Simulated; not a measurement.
# Fe2O4Ag2, PBEsol +U: a self-consistent calculation at fixed positions

Program: an electronic-structure code (development build), plane waves with its own PAW datasets. The cell is a known structure type with other elements put in, at an estimated volume. It was generated, and needn't be a real material.

## Input

Lengths are in Å, energies in eV and positions fractional. Keys for the starting density, mixing and convergence are left out.

```yaml
crystal:
  lattice:
    - [2.95670574, -1.7070541, 6.11151585]
    - [-1.47835287, 2.56058663, 0.0]
    - [2.95670574, 1.7070541, -6.11151585]
  symmetry: { detect: false, time_reversal: true }
  atoms:
    - { symbol: Fe, position: [0.0, 0.0, 0.5], spin: 4.0 }
    - { symbol: Fe, position: [0.5, 0.0, 0.0], spin: 4.0 }
    - { symbol: O, position: [0.2238, 0.2238, 0.8881] }
    - { symbol: O, position: [0.7238, 0.2238, 0.3881] }
    - { symbol: O, position: [0.2762, 0.7762, 0.6119] }
    - { symbol: O, position: [0.7762, 0.7762, 0.1119] }
    - { symbol: Ag, position: [0.0, 0.0, 0.0] }
    - { symbol: Ag, position: [0.5, 0.0, 0.5] }
kpoints:
  mp_grid: { grid: [4, 7, 4], shift: [0.0, 0.0, 0.0] }
magnetization:
  spin_polarized: true
scf:
  occupations: { method: fermi_dirac }
  lower_state_search: standard
hamiltonian:
  pseudopotentials: { kind: paw }
  xc: pbesol
  hubbard:
    projectors: all-electron-ortho-atomic
    sites: [{ species: Fe, l: d, u_eff: 2.36 }]
    double_counting: amf
basis:
  ecutwfc: 420
```

## Result

- Free energy: -26184.3070 eV per cell, -3273.0384 eV per atom (its zero depends on the PAW datasets)
- Energy extrapolated to zero smearing: -26184.3061 eV per cell
- Valence electrons: 94
- k-points at the start of the run: 58
- Spin: collinear
- Total spin moment of the cell: about 2.0 μB

Electrons near each atom are the smooth valence density's integral over a sphere (radii in Å: Fe 1.40, O 0.95, Ag 1.40). The spheres may overlap, only waves up to 11 Å⁻¹ are summed, and the values aren't ionic charges. The spin moments are the program's own, from other spheres that don't overlap.

| Atom | Electrons | Spin moment, μB |
|---|---|---|
| Fe 1 | 16.37 | 0.87 |
| Fe 2 | 16.37 | 0.85 |
| O 3 | 5.67 | 0.01 |
| O 4 | 5.67 | 0.00 |
| O 5 | 5.67 | 0.00 |
| O 6 | 5.67 | 0.01 |
| Ag 7 | 18.19 | 0.01 |
| Ag 8 | 18.19 | 0.00 |

Long-wave Fourier components of the smooth valence density, as its integral over the cell times exp(-iG·r), in electrons:

| h k l | d, Å | Re | Im |
|---|---|---|---|
| 1 0 -1 | 6.112 | -6.44 | 0.00 |
| 0 0 1 | 4.932 | 0.03 | 0.00 |
| 2 0 -2 | 3.056 | 40.0 | 0.00 |
| 0 1 -1 | 2.662 | -0.04 | 0.00 |
| 2 -1 -1 | 2.662 | -0.04 | 0.00 |
| 1 -1 -1 | 2.536 | 13.4 | 0.00 |
| 1 0 1 | 2.536 | 13.3 | 0.00 |
| 1 -1 1 | 2.536 | 13.4 | 0.00 |
| 0 1 0 | 2.466 | 43.7 | 0.00 |
| 0 0 2 | 2.466 | 43.7 | 0.00 |
| 2 -1 0 | 2.466 | 43.7 | 0.00 |
| 2 0 -3 | 2.332 | -0.10 | 0.00 |
| 2 -1 -2 | 2.235 | 24.8 | 0.00 |
| 2 0 0 | 2.235 | 24.8 | 0.00 |

This state isn't known to be the ground state.
